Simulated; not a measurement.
# MnSb2O6, PBE +U: a self-consistent calculation at fixed positions

Program: an electronic-structure code (development build), plane waves with its own PAW datasets. The cell is strained, with displaced atoms. It was generated, and needn't be a real material.

## Input

Lengths are in Å, energies in eV and positions fractional. Keys for the starting density, mixing and convergence are left out.

```yaml
crystal:
  lattice:
    - [5.114065, 0.013521, -0.028333]
    - [-2.545318, 4.516773, 0.023552]
    - [-0.025374, 0.009706, 4.8499]
  atoms:
    - { symbol: Mn, position: [0.005278, 0.003969, 0.00314] }
    - { symbol: Sb, position: [0.34226, 0.674821, 0.498296] }
    - { symbol: Sb, position: [0.66607, 0.325984, 0.50669] }
    - { symbol: O, position: [0.364742, 0.012114, 0.269816] }
    - { symbol: O, position: [0.99848, 0.357027, 0.268679] }
    - { symbol: O, position: [0.654803, 0.653861, 0.262611] }
    - { symbol: O, position: [0.995677, 0.639031, 0.728633] }
    - { symbol: O, position: [0.647632, 0.999386, 0.731904] }
    - { symbol: O, position: [0.352019, 0.350437, 0.736433] }
kpoints:
  mp_grid: { grid: [4, 4, 4], shift: [0.0, 0.0, 0.5] }
magnetization:
  spin_polarized: true
scf:
  occupations: { method: fermi_dirac }
hamiltonian:
  pseudopotentials: { kind: paw }
  xc: pbe
  hubbard:
    projectors: all-electron-ortho-atomic
    sites: [{ species: Mn, l: d, u_eff: 2.4 }, { species: O, l: p, u_eff: 0.0 }]
    v: [{ species: [Mn, O], l: [d, p], v: 1.22, r_cut: 2.662 }]
basis:
  ecutwfc: 420
```

## Result

- Free energy: -20269.3098 eV per cell, -2252.1455 eV per atom (its zero depends on the PAW datasets)
- Energy extrapolated to zero smearing: -20269.3095 eV per cell
- Valence electrons: 81
- k-points at the start of the run: 32
- Spin: collinear
- Total spin moment of the cell: about 5.0 μB

Electrons near each atom are the smooth valence density's integral over a sphere (radii in Å: Mn 1.40, Sb 1.40, O 0.95). The spheres may overlap, only waves up to 11 Å⁻¹ are summed, and the values aren't ionic charges. The spin moments are the program's own, from other spheres that don't overlap.

| Atom | Electrons | Spin moment, μB |
|---|---|---|
| Mn 1 | 13.85 | 4.24 |
| Sb 2 | 13.77 | 0.01 |
| Sb 3 | 13.93 | 0.01 |
| O 4 | 5.76 | 0.03 |
| O 5 | 5.72 | 0.03 |
| O 6 | 5.70 | 0.03 |
| O 7 | 5.73 | 0.03 |
| O 8 | 5.77 | 0.03 |
| O 9 | 5.71 | 0.03 |

Long-wave Fourier components of the smooth valence density, as its integral over the cell times exp(-iG·r), in electrons:

| h k l | d, Å | Re | Im |
|---|---|---|---|
| 0 0 1 | 4.850 | -14.1 | 0.09 |
| 0 1 0 | 4.524 | -0.24 | -0.67 |
| 1 0 0 | 4.462 | -1.68 | 0.50 |
| 1 -1 0 | 4.442 | -1.60 | 0.06 |
| 0 1 1 | 3.315 | 19.9 | -0.81 |
| 0 1 -1 | 3.301 | 18.9 | 0.23 |
| 1 0 -1 | 3.296 | 20.6 | -0.36 |
| 1 -1 -1 | 3.294 | 20.7 | 0.10 |
| 1 0 1 | 3.272 | 20.3 | -0.85 |
| 1 -1 1 | 3.257 | 21.1 | -0.51 |
| 1 1 0 | 2.604 | 11.7 | -0.65 |
| 1 -2 0 | 2.592 | 13.9 | -0.33 |
| 2 -1 0 | 2.557 | 13.1 | -1.06 |
| 0 0 2 | 2.425 | 1.55 | -0.90 |

This state isn't known to be the ground state.
